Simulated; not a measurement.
# Si2LuRhCo, PBEsol: a self-consistent calculation at fixed positions

Program: an electronic-structure code (development build), plane waves with its own PAW datasets. The cell is a crystal's, with a point defect. It was generated, and needn't be a real material.

## Input

Lengths are in Å, energies in eV and positions fractional. Keys for the starting density, mixing and convergence are left out.

```yaml
crystal:
  lattice:
    - [0.130281, 3.992932, 0.010057]
    - [3.899114, 0.130281, 0.000365]
    - [2.01425, 2.049264, -4.783387]
  atoms:
    - { symbol: Si, position: [0.346465, 0.374123, 0.295355] }
    - { symbol: Si, position: [0.678294, 0.61185, 0.692244] }
    - { symbol: Lu, position: [0.005729, 0.954003, 0.974251] }
    - { symbol: Rh, position: [0.81407, 0.215995, 0.44377] }
    - { symbol: Co, position: [0.301455, 0.722727, 0.479502] }
kpoints:
  mp_grid: { grid: [5, 5, 4], shift: [0.0, 0.5, 0.5] }
magnetization:
  spin_polarized: false
scf:
  occupations: { method: gaussian, width: 0.0212 }
  lower_state_search: "off"
hamiltonian:
  pseudopotentials: { kind: paw }
  xc: pbesol
basis:
  ecutwfc: 420
```

## Result

- Free energy: -27288.9148 eV per cell, -5457.7830 eV per atom (its zero depends on the PAW datasets)
- Energy extrapolated to zero smearing: -27288.9146 eV per cell
- Valence electrons: 67
- k-points at the start of the run: 50
- Spin: not polarised

Electrons near each atom are the smooth valence density's integral over a sphere (radii in Å: Si 1.40, Lu 1.40, Rh 1.40, Co 1.39). The spheres may overlap, only waves up to 11 Å⁻¹ are summed, and the values aren't ionic charges.

| Atom | Electrons |
|---|---|
| Si 1 | 4.93 |
| Si 2 | 4.04 |
| Lu 3 | 22.88 |
| Rh 4 | 17.09 |
| Co 5 | 17.53 |

Long-wave Fourier components of the smooth valence density, as its integral over the cell times exp(-iG·r), in electrons:

| h k l | d, Å | Re | Im |
|---|---|---|---|
| 0 0 1 | 4.789 | -8.84 | -3.47 |
| 1 0 0 | 3.687 | 17.8 | -2.30 |
| 1 0 1 | 3.674 | 18.7 | 3.72 |
| 0 1 1 | 3.606 | 13.1 | 5.32 |
| 0 1 0 | 3.606 | 15.9 | 6.88 |
| 1 1 1 | 2.882 | -5.41 | 5.35 |
| 1 -1 0 | 2.698 | -1.83 | 6.14 |
| 1 0 -1 | 2.498 | 14.8 | 0.62 |
| 1 0 2 | 2.486 | 12.1 | 1.53 |
| 1 1 0 | 2.473 | 34.2 | 0.41 |
| 0 1 2 | 2.469 | 15.7 | 13.6 |
| 0 1 -1 | 2.468 | 17.6 | -0.60 |
| 1 1 2 | 2.465 | 31.0 | 13.7 |
| 0 0 2 | 2.394 | 30.3 | 13.0 |

This state isn't known to be the ground state.
